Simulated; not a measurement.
# SrN2H, PBE: a self-consistent calculation at fixed positions

Program: an electronic-structure code (development build), plane waves with its own PAW datasets. The cell is a known structure type with other elements put in, then strained and with its atoms displaced. It was generated, and needn't be a real material.

## Input

Lengths are in Å, energies in eV and positions fractional. Keys for the starting density, mixing and convergence are left out.

```yaml
crystal:
  lattice:
    - [2.015507, 3.432305, 0.078804]
    - [-1.917156, 3.375522, 0.02505]
    - [-1.882168, 1.181839, 4.739079]
  atoms:
    - { symbol: Sr, position: [0.501717, 0.001564, 0.49829] }
    - { symbol: "N", position: [0.087054, 0.835382, 0.250541] }
    - { symbol: "N", position: [0.905428, 0.169898, 0.754666] }
    - { symbol: H, position: [0.003129, 0.007139, 0.998097] }
kpoints:
  mp_grid: { grid: [5, 6, 4], shift: [0.5, 0.5, 0.0] }
magnetization:
  spin_polarized: false
scf:
  occupations: { method: fermi_dirac }
  lower_state_search: "off"
hamiltonian:
  pseudopotentials: { kind: paw }
  xc: pbe
basis:
  ecutwfc: 420
```

## Result

- Free energy: -4324.9310 eV per cell, -1081.2327 eV per atom (its zero depends on the PAW datasets)
- Energy extrapolated to zero smearing: -4324.8554 eV per cell
- Valence electrons: 21
- k-points at the start of the run: 60
- Spin: not polarised

Electrons near each atom are the smooth valence density's integral over a sphere (radii in Å: Sr 1.40, N 1.02, H 0.66). The spheres may overlap, only waves up to 11 Å⁻¹ are summed, and the values aren't ionic charges.

| Atom | Electrons |
|---|---|
| Sr 1 | 8.15 |
| N 2 | 4.60 |
| N 3 | 4.62 |
| H 4 | 0.92 |

Long-wave Fourier components of the smooth valence density, as its integral over the cell times exp(-iG·r), in electrons:

| h k l | d, Å | Re | Im |
|---|---|---|---|
| 0 0 1 | 4.746 | -6.12 | -0.06 |
| 1 0 0 | 3.380 | 1.52 | 0.20 |
| 1 1 0 | 3.286 | 1.84 | 0.11 |
| 0 1 1 | 3.266 | 1.75 | -0.23 |
| 1 1 1 | 3.106 | 8.71 | -0.11 |
| 1 0 -1 | 3.055 | 9.09 | 0.03 |
| 0 1 0 | 3.050 | 8.70 | -0.13 |
| 1 0 1 | 2.526 | 1.15 | -0.03 |
| 0 1 2 | 2.434 | 1.37 | 0.16 |
| 1 1 -1 | 2.422 | 1.47 | -0.21 |
| 0 0 2 | 2.373 | -1.59 | 0.26 |
| 1 1 2 | 2.217 | -6.81 | 0.08 |
| 0 1 -1 | 2.182 | -6.56 | 0.04 |
| 1 0 -2 | 2.154 | -6.23 | -0.15 |

This state isn't known to be the ground state.
